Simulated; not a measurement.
# CuF, PBE: a self-consistent calculation at fixed positions

Program: an electronic-structure code (development build), plane waves with its own PAW datasets. The cell is a known structure type with other elements put in, at an estimated volume. It was generated, and needn't be a real material.

## Input

Lengths are in Å, energies in eV and positions fractional. Keys for the starting density, mixing and convergence are left out.

```yaml
crystal:
  lattice:
    - [0.0, 2.30623, 2.30623]
    - [2.30623, 0.0, 2.30623]
    - [2.30623, 2.30623, 0.0]
  atoms:
    - { symbol: Cu, position: [0.0, 0.0, 0.0] }
    - { symbol: F, position: [0.5, 0.5, 0.5] }
kpoints:
  mp_grid: { grid: [7, 7, 7], shift: [0.0, 0.0, 0.0] }
magnetization:
  spin_polarized: false
scf:
  occupations: { method: fermi_dirac }
  lower_state_search: "off"
hamiltonian:
  pseudopotentials: { kind: paw }
  xc: pbe
basis:
  ecutwfc: 420
```

## Result

- Free energy: -7432.3052 eV per cell, -3716.1526 eV per atom (its zero depends on the PAW datasets)
- Energy extrapolated to zero smearing: -7432.2872 eV per cell
- Valence electrons: 26
- k-points at the start of the run: 20
- Spin: not polarised

Electrons near each atom are the smooth valence density's integral over a sphere (radii in Å: Cu 1.40, F 0.96). The spheres may overlap, only waves up to 11 Å⁻¹ are summed, and the values aren't ionic charges.

| Atom | Electrons |
|---|---|
| Cu 1 | 18.06 |
| F 2 | 6.63 |

Long-wave Fourier components of the smooth valence density, as the integral over the cell of the density times exp(-iG·r), in electrons:

| h k l | d, Å | Re | Im |
|---|---|---|---|
| 0 0 1 | 2.663 | 8.73 | 0.00 |
| 0 1 0 | 2.663 | 8.73 | 0.00 |
| 1 0 0 | 2.663 | 8.73 | 0.00 |
| 1 1 1 | 2.663 | 8.73 | 0.00 |
| 0 1 1 | 2.306 | 17.3 | 0.00 |
| 1 0 1 | 2.306 | 17.3 | 0.00 |
| 1 1 0 | 2.306 | 17.3 | 0.00 |
| 1 2 1 | 1.631 | 12.6 | 0.00 |
| 2 1 1 | 1.631 | 12.6 | 0.00 |
| 0 1 -1 | 1.631 | 12.6 | 0.00 |
| 1 0 -1 | 1.631 | 12.6 | 0.00 |
| 1 1 2 | 1.631 | 12.6 | 0.00 |
| 1 -1 0 | 1.631 | 12.6 | 0.00 |
| 0 1 2 | 1.391 | 5.67 | 0.00 |

This state isn't known to be the ground state.
